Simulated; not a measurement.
# Ge4Cu4Pd3, a composed functional: a self-consistent calculation at fixed positions

Program: an electronic-structure code (development build), plane waves with its own PAW datasets. The cell is a known structure type with other elements put in, at an estimated volume. It was generated, and needn't be a real material.

## Input

Lengths are in Å, energies in eV and positions fractional. Keys for the starting density, mixing and convergence are left out.

```yaml
crystal:
  lattice:
    - [0.0, 0.0, 3.963472]
    - [0.0, -6.296012, 0.0]
    - [6.582631, 3.148006, -1.981736]
  atoms:
    - { symbol: Ge, position: [0.5, 0.804, 0.0] }
    - { symbol: Ge, position: [0.5, 0.196, 0.0] }
    - { symbol: Cu, position: [0.3316, 0.1416, 0.6632] }
    - { symbol: Cu, position: [0.6684, 0.8584, 0.3368] }
    - { symbol: Cu, position: [0.3316, 0.5216, 0.6632] }
    - { symbol: Cu, position: [0.6684, 0.4784, 0.3368] }
    - { symbol: Pd, position: [0.1293, 0.1293, 0.2586] }
    - { symbol: Pd, position: [0.8707, 0.8707, 0.7414] }
    - { symbol: Pd, position: [0.0, 0.5, 0.0] }
    - { symbol: Ge, position: [0.211, 0.711, 0.422] }
    - { symbol: Ge, position: [0.789, 0.289, 0.578] }
kpoints:
  mp_grid: { grid: [5, 3, 3], shift: [0.5, 0.0, 0.5] }
magnetization:
  spin_polarized: false
scf:
  occupations: { method: cold, width: 0.0102 }
  lower_state_search: "off"
hamiltonian:
  pseudopotentials: { kind: paw }
  xc: { exchange: rpbe, correlation: vwn5 }
basis:
  ecutwfc: 420
```

## Result

- Free energy: -65094.0796 eV per cell, -5917.6436 eV per atom (its zero depends on the PAW datasets)
- Energy extrapolated to zero smearing: -65094.0797 eV per cell
- Valence electrons: 186
- k-points at the start of the run: 16
- Spin: not polarised

Electrons near each atom are the smooth valence density's integral over a sphere (radii in Å: Ge 1.40, Cu 1.40, Pd 1.40). The spheres may overlap, only waves up to 11 Å⁻¹ are summed, and the values aren't ionic charges.

| Atom | Electrons |
|---|---|
| Ge 1 | 13.07 |
| Ge 2 | 13.07 |
| Cu 3 | 18.89 |
| Cu 4 | 18.89 |
| Cu 5 | 18.89 |
| Cu 6 | 18.89 |
| Pd 7 | 17.14 |
| Pd 8 | 17.14 |
| Pd 9 | 17.30 |
| Ge 10 | 13.21 |
| Ge 11 | 13.21 |

Long-wave Fourier components of the smooth valence density, as its integral over the cell times exp(-iG·r), in electrons:

| h k l | d, Å | Re | Im |
|---|---|---|---|
| 0 0 1 | 6.583 | -19.4 | 0.00 |
| 0 1 0 | 5.680 | -4.46 | 0.00 |
| 0 1 -1 | 5.680 | -4.46 | 0.00 |
| 1 0 0 | 3.795 | -15.4 | 0.00 |
| 1 0 -1 | 3.795 | -15.4 | 0.00 |
| 0 1 1 | 3.600 | 11.0 | 0.00 |
| 0 1 -2 | 3.600 | 11.0 | 0.00 |
| 1 1 -1 | 3.354 | 7.83 | 0.00 |
| 1 -1 0 | 3.354 | 7.83 | 0.00 |
| 0 0 2 | 3.291 | -8.78 | 0.00 |
| 0 2 -1 | 3.148 | -2.55 | 0.00 |
| 1 1 0 | 2.989 | -13.5 | 0.00 |
| 1 1 -2 | 2.989 | -13.5 | 0.00 |
| 1 -1 1 | 2.989 | -13.5 | 0.00 |

This state isn't known to be the ground state.
